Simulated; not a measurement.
# Si4Cu4Sr2, r2SCAN: a self-consistent calculation at fixed positions

Program: an electronic-structure code (development build), plane waves with its own PAW datasets. The cell is a crystal's, with a point defect. It was generated, and needn't be a real material.

## Input

Lengths are in Å, energies in eV and positions fractional. Keys for the starting density, mixing and convergence are left out.

```yaml
crystal:
  lattice:
    - [-2.195641, 6.274739, 4.954407]
    - [4.102056, -0.064258, -0.040509]
    - [2.067124, 1.87882, -4.740307]
  atoms:
    - { symbol: Si, position: [0.383884, 0.227755, 0.866763] }
    - { symbol: Cu, position: [0.869433, 0.254222, 0.383658] }
    - { symbol: Cu, position: [0.114602, 0.727453, 0.628572] }
    - { symbol: Cu, position: [0.626787, 0.74516, 0.137967] }
    - { symbol: Cu, position: [0.182259, 0.375161, 0.42699] }
    - { symbol: Si, position: [0.691746, 0.416115, 0.91722] }
    - { symbol: Si, position: [0.3017, 0.616603, 0.057834] }
    - { symbol: Si, position: [0.80677, 0.598421, 0.591621] }
    - { symbol: Sr, position: [0.991931, 0.005958, 0.990053] }
    - { symbol: Sr, position: [0.496629, 0.983732, 0.505757] }
kpoints:
  mp_grid: { grid: [3, 5, 4], shift: [0.5, 0.0, 0.5] }
magnetization:
  spin_polarized: false
scf:
  occupations: { method: fermi_dirac }
  lower_state_search: "off"
hamiltonian:
  pseudopotentials: { kind: paw }
  xc: r2scan
basis:
  ecutwfc: 500
```

## Result

- Free energy: -36192.9878 eV per cell, -3619.2988 eV per atom (its zero depends on the PAW datasets)
- Energy extrapolated to zero smearing: -36192.9310 eV per cell
- Valence electrons: 112
- k-points at the start of the run: 30
- Spin: not polarised

Electrons near each atom are the smooth valence density's integral over a sphere (radii in Å: Si 1.40, Cu 1.40, Sr 1.40). The spheres may overlap, only waves up to 11 Å⁻¹ are summed, and the values aren't ionic charges.

| Atom | Electrons |
|---|---|
| Si 1 | 3.53 |
| Cu 2 | 18.79 |
| Cu 3 | 18.82 |
| Cu 4 | 18.81 |
| Cu 5 | 18.87 |
| Si 6 | 3.86 |
| Si 7 | 3.67 |
| Si 8 | 3.83 |
| Sr 9 | 8.27 |
| Sr 10 | 8.26 |

Long-wave Fourier components of the smooth valence density, as the integral over the cell of the density times exp(-iG·r), in electrons:

| h k l | d, Å | Re | Im |
|---|---|---|---|
| 1 0 0 | 7.634 | 17.3 | -1.09 |
| 0 0 1 | 4.888 | -24.7 | -15.3 |
| 1 0 -1 | 4.768 | -37.4 | 10.9 |
| 2 0 0 | 3.817 | -2.13 | -24.2 |
| 1 -1 -1 | 3.792 | -2.04 | 4.35 |
| 0 1 0 | 3.741 | -6.92 | 4.48 |
| 1 0 1 | 3.675 | -4.13 | 23.3 |
| 1 -1 0 | 3.612 | -6.20 | 23.4 |
| 0 1 1 | 3.550 | -2.74 | 22.3 |
| 2 0 -1 | 3.526 | 3.67 | -6.85 |
| 2 -1 -1 | 3.261 | -0.92 | -2.12 |
| 1 1 0 | 3.153 | -5.41 | -4.08 |
| 2 -1 0 | 2.934 | -17.8 | 1.36 |
| 1 1 1 | 2.846 | -17.8 | 0.89 |

This state isn't known to be the ground state.
